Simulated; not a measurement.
# CuSe, r2SCAN +U: a self-consistent calculation at fixed positions

Program: an electronic-structure code (development build), plane waves with its own PAW datasets. The cell is a known structure type with other elements put in, at an estimated volume. It was generated, and needn't be a real material.

## Input

Lengths are in Å, energies in eV and positions fractional. Keys for the starting density, mixing and convergence are left out.

```yaml
crystal:
  lattice:
    - [0.0, 2.79161174, 2.79161174]
    - [2.79161174, 0.0, 2.79161174]
    - [2.79161174, 2.79161174, 0.0]
  atoms:
    - { symbol: Cu, position: [0.0, 0.0, 0.0], spin: 1.0 }
    - { symbol: Se, position: [0.25, 0.25, 0.25] }
kpoints:
  mp_grid: { grid: [6, 6, 6], shift: [0.0, 0.0, 0.0] }
magnetization:
  spin_polarized: true
scf:
  occupations: { method: fermi_dirac }
hamiltonian:
  pseudopotentials: { kind: paw }
  xc: r2scan
  hubbard:
    projectors: all-electron-ortho-atomic
    sites: [{ species: Cu, l: d, u_eff: 6.33 }]
basis:
  ecutwfc: 500
```

## Result

- Free energy: -12108.8380 eV per cell, -6054.4190 eV per atom (its zero depends on the PAW datasets)
- Energy extrapolated to zero smearing: -12108.8097 eV per cell
- Valence electrons: 35
- k-points at the start of the run: 16
- Spin: collinear, with every site's spin moment under 0.01 μB

Electrons near each atom are the smooth valence density's integral over a sphere (radii in Å: Cu 1.40, Se 1.40). The spheres may overlap, only waves up to 11 Å⁻¹ are summed, and the values aren't ionic charges.

| Atom | Electrons |
|---|---|
| Cu 1 | 18.52 |
| Se 2 | 14.94 |

Eigenvalues of the Hubbard occupation matrices (spin up; spin down):

- Cu 1 3d: 0.97 0.97 0.97 0.99 0.99; 0.97 0.97 0.97 0.99 0.99

Long-wave Fourier components of the smooth valence density, as the integral over the cell of the density times exp(-iG·r), in electrons:

| h k l | d, Å | Re | Im |
|---|---|---|---|
| 0 0 1 | 3.224 | 15.0 | -11.3 |
| 0 1 0 | 3.224 | 15.0 | -11.3 |
| 1 0 0 | 3.224 | 15.0 | -11.3 |
| 1 1 1 | 3.224 | 15.0 | 11.3 |
| 0 1 1 | 2.792 | 3.79 | 0.00 |
| 1 0 1 | 2.792 | 3.79 | 0.00 |
| 1 1 0 | 2.792 | 3.79 | 0.00 |
| 0 1 -1 | 1.974 | 19.0 | 0.00 |
| 1 0 -1 | 1.974 | 19.0 | 0.00 |
| 1 1 2 | 1.974 | 19.0 | 0.00 |
| 1 2 1 | 1.974 | 19.0 | 0.00 |
| 1 -1 0 | 1.974 | 19.0 | 0.00 |
| 2 1 1 | 1.974 | 19.0 | 0.00 |
| 0 1 2 | 1.683 | 9.80 | 6.44 |

This state isn't known to be the ground state.
